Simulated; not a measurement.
# O3PbTi, a composed functional: a self-consistent calculation at fixed positions

Program: an electronic-structure code (development build), plane waves with its own PAW datasets. The cell matches entry 1521255 of the Crystallography Open Database, at 1.000 times its volume per atom.

## Input

Lengths are in Å, energies in eV and positions fractional. Keys for the starting density, mixing and convergence are left out.

```yaml
crystal:
  lattice:
    - [3.9039, 0.0, 0.0]
    - [0.0, 3.9039, 0.0]
    - [0.0, 0.0, 4.1348]
  atoms:
    - { symbol: O, position: [0.5, 0.0, 0.613] }
    - { symbol: O, position: [0.0, 0.5, 0.613] }
    - { symbol: O, position: [0.5, 0.5, 0.1339] }
    - { symbol: Pb, position: [0.0, 0.0, 0.0] }
    - { symbol: Ti, position: [0.5, 0.5, 0.5281], spin: 1.0 }
kpoints:
  mp_grid: { grid: [3, 3, 3], shift: [0, 0, 0] }
magnetization:
  spin_polarized: true
scf:
  occupations: { method: fermi_dirac }
hamiltonian:
  pseudopotentials: { kind: paw }
  xc:
    exchange: pbe
    correlation: pbe
    exx: { coeff: 0.199, omega: 0.335 }
basis:
  ecutwfc: 420
```

## Result

The hybrid ran on the mesh above. Its free energy and density were then corrected to a 5×5×4 mesh, by adding the change that a PBE run showed between the two meshes.

- Free energy: -16114.0677 eV per cell, -3222.8135 eV per atom (its zero depends on the PAW datasets)
- Valence electrons: 44
- k-points at the start of the run: 6
- Spin: collinear, with every site's spin moment under 0.01 μB

Electrons near each atom are the smooth valence density's integral over a sphere (radii in Å: O 0.95, Pb 1.40, Ti 1.40). The spheres may overlap, only waves up to 11 Å⁻¹ are summed, and the values aren't ionic charges.

| Atom | Electrons |
|---|---|
| O 1 | 5.74 |
| O 2 | 5.74 |
| O 3 | 5.84 |
| Pb 4 | 11.81 |
| Ti 5 | 12.48 |

Long-wave Fourier components of the smooth valence density, as its integral over the cell times exp(-iG·r), in electrons:

| h k l | d, Å | Re | Im |
|---|---|---|---|
| 0 0 1 | 4.135 | -3.51 | 4.42 |
| 0 1 0 | 3.904 | -4.32 | 0.00 |
| 1 0 0 | 3.904 | -4.32 | 0.00 |
| 0 1 1 | 2.839 | 10.9 | 2.04 |
| 0 1 -1 | 2.839 | 10.9 | -2.04 |
| 1 0 1 | 2.839 | 10.9 | 2.04 |
| 1 0 -1 | 2.839 | 10.9 | -2.04 |
| 1 1 0 | 2.760 | 9.20 | 0.00 |
| 1 -1 0 | 2.760 | 9.20 | 0.00 |
| 1 1 1 | 2.296 | 7.75 | -6.51 |
| 1 1 -1 | 2.296 | 7.75 | 6.51 |
| 1 -1 1 | 2.296 | 7.75 | -6.51 |
| 1 -1 -1 | 2.296 | 7.75 | 6.51 |
| 0 0 2 | 2.067 | 9.74 | -11.2 |

This state isn't known to be the ground state.
